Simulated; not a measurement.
# Pr4Mn2O6Cl2, r2SCAN: a self-consistent calculation at fixed positions

Program: an electronic-structure code (development build), plane waves with its own PAW datasets. The cell is a known structure type with other elements put in, then strained and with its atoms displaced. It was generated, and needn't be a real material.

## Input

Lengths are in Å, energies in eV and positions fractional. Keys for the starting density, mixing and convergence are left out.

```yaml
crystal:
  lattice:
    - [3.81714, 0.016503, 0.003061]
    - [0.016503, 3.832221, 0.009225]
    - [0.011759, 0.035442, 14.689417]
  atoms:
    - { symbol: Pr, position: [0.180436, 0.256655, 0.099282] }
    - { symbol: Pr, position: [0.688446, 0.759109, 0.896178] }
    - { symbol: Pr, position: [0.187114, 0.244966, 0.344633] }
    - { symbol: Pr, position: [0.715491, 0.670136, 0.653699] }
    - { symbol: Mn, position: [0.727755, 0.778743, 0.22672] }
    - { symbol: Mn, position: [0.230167, 0.27279, 0.779133] }
    - { symbol: O, position: [0.701841, 0.236635, 0.230362] }
    - { symbol: O, position: [0.24399, 0.74729, 0.219399] }
    - { symbol: O, position: [0.244786, 0.737271, 0.763042] }
    - { symbol: O, position: [0.699216, 0.2321, 0.765332] }
    - { symbol: O, position: [0.732914, 0.789532, 0.068184] }
    - { symbol: O, position: [0.27831, 0.193923, 0.926455] }
    - { symbol: Cl, position: [0.704867, 0.816668, 0.440617] }
    - { symbol: Cl, position: [0.264606, 0.327094, 0.56778] }
kpoints:
  mp_grid: { grid: [5, 5, 2], shift: [0.5, 0.0, 0.0] }
magnetization:
  spin_polarized: false
scf:
  occupations: { method: fermi_dirac }
  lower_state_search: standard
hamiltonian:
  pseudopotentials: { kind: paw }
  xc: r2scan
basis:
  ecutwfc: 500
```

## Result

- Free energy: -41192.9716 eV per cell, -2942.3551 eV per atom (its zero depends on the PAW datasets)
- Energy extrapolated to zero smearing: -41192.2973 eV per cell
- Valence electrons: 132
- k-points at the start of the run: 26
- Spin: not polarised

Electrons near each atom are the smooth valence density's integral over a sphere (radii in Å: Pr 1.40, Mn 1.40, O 0.95, Cl 1.28). The spheres may overlap, only waves up to 11 Å⁻¹ are summed, and the values aren't ionic charges.

| Atom | Electrons |
|---|---|
| Pr 1 | 10.33 |
| Pr 2 | 10.40 |
| Pr 3 | 10.44 |
| Pr 4 | 10.57 |
| Mn 5 | 15.63 |
| Mn 6 | 15.64 |
| O 7 | 5.80 |
| O 8 | 5.76 |
| O 9 | 5.79 |
| O 10 | 5.80 |
| O 11 | 5.61 |
| O 12 | 5.63 |
| Cl 13 | 6.30 |
| Cl 14 | 6.37 |

Long-wave Fourier components of the smooth valence density, as its integral over the cell times exp(-iG·r), in electrons:

| h k l | d, Å | Re | Im |
|---|---|---|---|
| 0 0 1 | 14.689 | 11.9 | 0.73 |
| 0 0 2 | 7.345 | -34.3 | -0.66 |
| 0 0 3 | 4.896 | -9.71 | 0.24 |
| 0 1 0 | 3.832 | 0.41 | -0.56 |
| 1 0 0 | 3.817 | -4.47 | 0.03 |
| 0 1 1 | 3.712 | 15.0 | -7.71 |
| 0 1 -1 | 3.704 | -5.14 | 8.05 |
| 1 0 1 | 3.696 | 10.9 | -4.94 |
| 1 0 -1 | 3.693 | -11.7 | 3.18 |
| 0 0 4 | 3.672 | 10.8 | -0.10 |
| 0 1 2 | 3.404 | 10.7 | 6.44 |
| 0 1 -2 | 3.391 | -6.72 | -5.01 |
| 1 0 2 | 3.389 | 8.66 | -0.95 |
| 1 0 -2 | 3.385 | -7.62 | 1.40 |

This state isn't known to be the ground state.
